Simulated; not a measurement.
# O8K4As4, r2SCAN: a self-consistent calculation at fixed positions

Program: an electronic-structure code (development build), plane waves with its own PAW datasets. The cell is disordered. It was generated, and needn't be a real material.

## Input

Lengths are in Å, energies in eV and positions fractional. Keys for the starting density, mixing and convergence are left out.

```yaml
crystal:
  lattice:
    - [5.938638, 0.275437, -0.01513]
    - [-0.783224, 7.849319, 0.35846]
    - [0.865272, -0.46707, 6.936613]
  atoms:
    - { symbol: O, position: [0.706655, 0.667398, 0.778053] }
    - { symbol: O, position: [0.213888, 0.513871, 0.371766] }
    - { symbol: O, position: [0.74114, 0.318737, 0.104343] }
    - { symbol: O, position: [0.615143, 0.503423, 0.987078] }
    - { symbol: K, position: [0.275774, 0.217727, 0.133697] }
    - { symbol: K, position: [0.799755, 0.330267, 0.509148] }
    - { symbol: K, position: [0.103924, 0.986324, 0.701239] }
    - { symbol: K, position: [0.250057, 0.547793, 0.772156] }
    - { symbol: O, position: [0.327986, 0.270067, 0.521426] }
    - { symbol: O, position: [0.544731, 0.495731, 0.262298] }
    - { symbol: O, position: [0.599155, 0.130751, 0.819422] }
    - { symbol: O, position: [0.455591, 0.925406, 0.927216] }
    - { symbol: As, position: [0.752962, 0.033657, 0.075501] }
    - { symbol: As, position: [0.391004, 0.727539, 0.158442] }
    - { symbol: As, position: [0.911534, 0.574506, 0.15624] }
    - { symbol: As, position: [0.014523, 0.877811, 0.279052] }
kpoints:
  mp_grid: { grid: [3, 3, 3], shift: [0.5, 0.0, 0.0] }
magnetization:
  spin_polarized: false
scf:
  occupations: { method: fermi_dirac, width: 0.1438 }
  lower_state_search: "off"
hamiltonian:
  pseudopotentials: { kind: paw }
  xc: r2scan
basis:
  ecutwfc: 500
```

## Result

- Free energy: -30153.5988 eV per cell, -1884.5999 eV per atom (its zero depends on the PAW datasets)
- Energy extrapolated to zero smearing: -30153.2360 eV per cell
- Valence electrons: 144
- k-points at the start of the run: 14
- Spin: not polarised

Electrons near each atom are the smooth valence density's integral over a sphere (radii in Å: O 0.95, K 1.40, As 1.40). The spheres may overlap, only waves up to 11 Å⁻¹ are summed, and the values aren't ionic charges.

| Atom | Electrons |
|---|---|
| O 1 | 5.29 |
| O 2 | 5.34 |
| O 3 | 5.42 |
| O 4 | 5.32 |
| K 5 | 7.87 |
| K 6 | 7.83 |
| K 7 | 7.83 |
| K 8 | 7.85 |
| O 9 | 5.34 |
| O 10 | 5.35 |
| O 11 | 5.33 |
| O 12 | 5.39 |
| As 13 | 13.66 |
| As 14 | 13.65 |
| As 15 | 13.68 |
| As 16 | 13.95 |

Long-wave Fourier components of the smooth valence density, as the integral over the cell of the density times exp(-iG·r), in electrons:

| h k l | d, Å | Re | Im |
|---|---|---|---|
| 0 1 0 | 7.882 | -6.89 | 7.81 |
| 0 0 1 | 6.955 | 29.2 | -31.3 |
| 1 0 0 | 5.896 | -1.46 | 5.87 |
| 0 1 -1 | 5.288 | -4.47 | 2.63 |
| 0 1 1 | 5.145 | 17.7 | 18.3 |
| 1 -1 0 | 4.838 | -1.75 | -4.99 |
| 1 0 1 | 4.780 | -12.1 | 5.76 |
| 1 1 0 | 4.613 | 15.0 | 7.55 |
| 1 0 -1 | 4.260 | -16.3 | 27.2 |
| 1 -1 1 | 4.199 | -15.7 | 6.90 |
| 1 1 1 | 3.984 | 0.82 | -12.0 |
| 0 2 0 | 3.941 | 15.4 | -6.25 |
| 1 -1 -1 | 3.778 | -7.03 | 7.08 |
| 1 1 -1 | 3.718 | -6.83 | 6.44 |

This state isn't known to be the ground state.
